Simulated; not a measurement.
# Pb2Ti2O6, r2SCAN: a self-consistent calculation at fixed positions

Program: an electronic-structure code (development build), plane waves with its own PAW datasets. The cell matches entry 2107524 of the Crystallography Open Database, at 1.004 times its volume per atom.

## Input

Lengths are in Å, energies in eV and positions fractional. Keys for the starting density, mixing and convergence are left out.

```yaml
crystal:
  lattice:
    - [7.85323474, 0.0, 0.0]
    - [0.0, 3.92661737, 0.0]
    - [0.0, 0.0, 4.10827262]
  atoms:
    - { symbol: Pb, position: [0.0, 0.0, 0.0] }
    - { symbol: Pb, position: [0.5, 0.0, 0.0] }
    - { symbol: Ti, position: [0.25, 0.5, 0.5325] }
    - { symbol: Ti, position: [0.75, 0.5, 0.5325] }
    - { symbol: O, position: [0.25, 0.5, 0.096] }
    - { symbol: O, position: [0.75, 0.5, 0.096] }
    - { symbol: O, position: [0.25, 0.0, 0.596] }
    - { symbol: O, position: [0.75, 0.0, 0.596] }
    - { symbol: O, position: [0.0, 0.5, 0.596] }
    - { symbol: O, position: [0.5, 0.5, 0.596] }
kpoints:
  mp_grid: { grid: [3, 5, 5], shift: [0.0, 0.0, 0.5] }
magnetization:
  spin_polarized: true
scf:
  occupations: { method: fermi_dirac, width: 0.0329 }
hamiltonian:
  pseudopotentials: { kind: paw }
  xc: r2scan
basis:
  ecutwfc: 500
```

## Result

- Free energy: -32271.7295 eV per cell, -3227.1730 eV per atom (its zero depends on the PAW datasets)
- Energy extrapolated to zero smearing: -32271.7295 eV per cell
- Valence electrons: 88
- k-points at the start of the run: 18
- Spin: collinear, with every site's spin moment under 0.01 μB

Electrons near each atom are the smooth valence density's integral over a sphere (radii in Å: Pb 1.40, Ti 1.40, O 0.95). The spheres may overlap, only waves up to 11 Å⁻¹ are summed, and the values aren't ionic charges.

| Atom | Electrons |
|---|---|
| Pb 1 | 11.79 |
| Pb 2 | 11.79 |
| Ti 3 | 11.91 |
| Ti 4 | 11.91 |
| O 5 | 5.72 |
| O 6 | 5.72 |
| O 7 | 5.73 |
| O 8 | 5.73 |
| O 9 | 5.73 |
| O 10 | 5.73 |

Long-wave Fourier components of the smooth valence density, as its integral over the cell times exp(-iG·r), in electrons:

| h k l | d, Å | Re | Im |
|---|---|---|---|
| 0 0 1 | 4.108 | -6.55 | 9.33 |
| 0 1 0 | 3.927 | -8.67 | 0.00 |
| 2 0 0 | 3.927 | -8.67 | 0.00 |
| 0 1 1 | 2.839 | 20.3 | 2.17 |
| 0 1 -1 | 2.839 | 20.3 | -2.17 |
| 2 0 1 | 2.839 | 20.3 | 2.17 |
| 2 0 -1 | 2.839 | 20.3 | -2.17 |
| 2 1 0 | 2.776 | 18.5 | 0.00 |
| 2 -1 0 | 2.776 | 18.5 | 0.00 |
| 2 1 1 | 2.300 | 17.7 | -10.2 |
| 2 1 -1 | 2.300 | 17.7 | 10.2 |
| 2 -1 1 | 2.300 | 17.7 | -10.2 |
| 2 -1 -1 | 2.300 | 17.7 | 10.2 |
| 0 0 2 | 2.054 | 24.7 | -21.7 |

This state isn't known to be the ground state.
